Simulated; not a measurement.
# Pt12Pb4, r2SCAN: a self-consistent calculation at fixed positions

Program: an electronic-structure code (development build), plane waves with its own PAW datasets. The cell is a known structure type with other elements put in, at an estimated volume. It was generated, and needn't be a real material.

## Input

Lengths are in Å, energies in eV and positions fractional. Keys for the starting density, mixing and convergence are left out.

```yaml
crystal:
  lattice:
    - [5.89492, 0.0, 0.0]
    - [-2.94746, 5.105152, 0.0]
    - [0.0, 0.0, 9.63102]
  atoms:
    - { symbol: Pt, position: [0.5, 0.0, 0.0] }
    - { symbol: Pt, position: [0.5, 0.5, 0.5] }
    - { symbol: Pt, position: [0.0, 0.5, 0.0] }
    - { symbol: Pt, position: [0.5, 0.0, 0.5] }
    - { symbol: Pt, position: [0.5, 0.5, 0.0] }
    - { symbol: Pt, position: [0.0, 0.5, 0.5] }
    - { symbol: Pb, position: [0.3333, 0.6667, 0.25] }
    - { symbol: Pb, position: [0.6666, 0.3333, 0.75] }
    - { symbol: Pb, position: [0.0, 0.0, 0.0] }
    - { symbol: Pb, position: [0.0, 0.0, 0.5] }
    - { symbol: Pt, position: [0.833, 0.666, 0.25] }
    - { symbol: Pt, position: [0.167, 0.833, 0.75] }
    - { symbol: Pt, position: [0.334, 0.167, 0.25] }
    - { symbol: Pt, position: [0.167, 0.334, 0.75] }
    - { symbol: Pt, position: [0.833, 0.167, 0.25] }
    - { symbol: Pt, position: [0.666, 0.833, 0.75] }
kpoints:
  mp_grid: { grid: [4, 4, 2], shift: [0.0, 0.0, 0.0] }
magnetization:
  spin_polarized: false
scf:
  occupations: { method: fermi_dirac, width: 0.0328 }
  lower_state_search: "off"
hamiltonian:
  pseudopotentials: { kind: paw }
  xc: r2scan
basis:
  ecutwfc: 500
```

## Result

- Free energy: -198125.3763 eV per cell, -12382.8360 eV per atom (its zero depends on the PAW datasets)
- Energy extrapolated to zero smearing: -198125.3596 eV per cell
- Valence electrons: 272
- k-points at the start of the run: 14
- Spin: not polarised

Electrons near each atom are the smooth valence density's integral over a sphere (radii in Å: Pt 1.40, Pb 1.40). The spheres may overlap, only waves up to 11 Å⁻¹ are summed, and the values aren't ionic charges.

| Atom | Electrons |
|---|---|
| Pt 1 | 16.92 |
| Pt 2 | 16.92 |
| Pt 3 | 16.92 |
| Pt 4 | 16.92 |
| Pt 5 | 16.92 |
| Pt 6 | 16.92 |
| Pb 7 | 12.07 |
| Pb 8 | 12.07 |
| Pb 9 | 12.06 |
| Pb 10 | 12.06 |
| Pt 11 | 16.91 |
| Pt 12 | 16.91 |
| Pt 13 | 16.91 |
| Pt 14 | 16.91 |
| Pt 15 | 16.91 |
| Pt 16 | 16.91 |

Long-wave Fourier components of the smooth valence density, as the integral over the cell of the density times exp(-iG·r), in electrons:

| h k l | d, Å | Re | Im |
|---|---|---|---|
| 0 1 0 | 5.105 | -4.32 | 0.00 |
| 1 0 0 | 5.105 | -4.32 | 0.00 |
| 1 -1 0 | 5.105 | -4.32 | 0.00 |
| 0 0 2 | 4.816 | 0.03 | 0.00 |
| 0 1 1 | 4.511 | -7.10 | 0.00 |
| 0 1 -1 | 4.511 | 7.10 | 0.00 |
| 1 0 1 | 4.511 | 7.10 | -0.01 |
| 1 0 -1 | 4.511 | -7.10 | 0.01 |
| 1 -1 1 | 4.511 | -7.10 | 0.01 |
| 1 -1 -1 | 4.511 | 7.10 | -0.01 |
| 0 1 2 | 3.503 | -11.1 | 0.00 |
| 0 1 -2 | 3.503 | -11.1 | 0.00 |
| 1 0 2 | 3.503 | -11.1 | 0.00 |
| 1 0 -2 | 3.503 | -11.1 | 0.00 |

This state isn't known to be the ground state.
